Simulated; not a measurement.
# Sn2Se8Ni4Ba2, a composed functional: a self-consistent calculation at fixed positions

Program: an electronic-structure code (development build), plane waves with its own PAW datasets. The cell is a known structure type with other elements put in, at an estimated volume. It was generated, and needn't be a real material.

## Input

Lengths are in Å, energies in eV and positions fractional. Keys for the starting density, mixing and convergence are left out.

```yaml
crystal:
  lattice:
    - [-10.900111, 0.0, 0.0]
    - [0.0, -5.493259, 3.303123]
    - [0.0, 5.493259, 3.303123]
  atoms:
    - { symbol: Sn, position: [0.75, 0.43886, 0.73406] }
    - { symbol: Sn, position: [0.25, 0.73406, 0.43886] }
    - { symbol: Se, position: [0.75, 0.10935, 0.32845] }
    - { symbol: Se, position: [0.25, 0.32845, 0.10935] }
    - { symbol: Se, position: [0.75, 0.80437, 0.68683] }
    - { symbol: Se, position: [0.25, 0.68683, 0.80437] }
    - { symbol: Se, position: [0.92831, 0.48902, 0.99398] }
    - { symbol: Se, position: [0.07169, 0.99398, 0.48902] }
    - { symbol: Se, position: [0.57169, 0.48902, 0.99398] }
    - { symbol: Se, position: [0.42831, 0.99398, 0.48902] }
    - { symbol: Ni, position: [0.87149, 0.80095, 0.37145] }
    - { symbol: Ni, position: [0.12851, 0.37145, 0.80095] }
    - { symbol: Ni, position: [0.62851, 0.80095, 0.37145] }
    - { symbol: Ni, position: [0.37149, 0.37145, 0.80095] }
    - { symbol: Ba, position: [0.0, 0.99921, 0.99921] }
    - { symbol: Ba, position: [0.5, 0.99921, 0.99921] }
kpoints:
  mp_grid: { grid: [2, 3, 3], shift: [0.0, 0.0, 0.0] }
magnetization:
  spin_polarized: false
scf:
  occupations: { method: fermi_dirac }
  lower_state_search: "off"
hamiltonian:
  pseudopotentials: { kind: paw }
  xc: { exchange: r2scan, correlation: pbe }
basis:
  ecutwfc: 500
```

## Result

- Free energy: -91216.2121 eV per cell, -5701.0133 eV per atom (its zero depends on the PAW datasets)
- Energy extrapolated to zero smearing: -91216.0104 eV per cell
- Valence electrons: 248
- k-points at the start of the run: 8
- Spin: not polarised

Electrons near each atom are the smooth valence density's integral over a sphere (radii in Å: Sn 1.40, Se 1.40, Ni 1.38, Ba 1.40). The spheres may overlap, only waves up to 11 Å⁻¹ are summed, and the values aren't ionic charges.

| Atom | Electrons |
|---|---|
| Sn 1 | 12.43 |
| Sn 2 | 12.43 |
| Se 3 | 15.19 |
| Se 4 | 15.19 |
| Se 5 | 15.25 |
| Se 6 | 15.25 |
| Se 7 | 15.24 |
| Se 8 | 15.24 |
| Se 9 | 15.24 |
| Se 10 | 15.24 |
| Ni 11 | 17.59 |
| Ni 12 | 17.59 |
| Ni 13 | 17.59 |
| Ni 14 | 17.59 |
| Ba 15 | 7.36 |
| Ba 16 | 7.36 |

Long-wave Fourier components of the smooth valence density, as its integral over the cell times exp(-iG·r), in electrons:

| h k l | d, Å | Re | Im |
|---|---|---|---|
| 0 0 1 | 5.662 | -6.68 | 18.7 |
| 0 1 0 | 5.662 | -6.68 | 18.7 |
| 0 1 -1 | 5.493 | -82.0 | 0.00 |
| 2 0 0 | 5.450 | -33.5 | 0.00 |
| 1 0 1 | 5.024 | 26.3 | -17.4 |
| 1 0 -1 | 5.024 | -26.3 | -17.4 |
| 1 1 0 | 5.024 | -26.3 | 17.4 |
| 1 -1 0 | 5.024 | 26.3 | 17.4 |
| 1 1 -1 | 4.905 | -8.71 | 0.00 |
| 1 -1 1 | 4.905 | 8.71 | 0.00 |
| 2 0 1 | 3.926 | 17.6 | -11.1 |
| 2 0 -1 | 3.926 | 17.6 | 11.1 |
| 2 1 0 | 3.926 | 17.6 | -11.1 |
| 2 -1 0 | 3.926 | 17.6 | 11.1 |

This state isn't known to be the ground state.
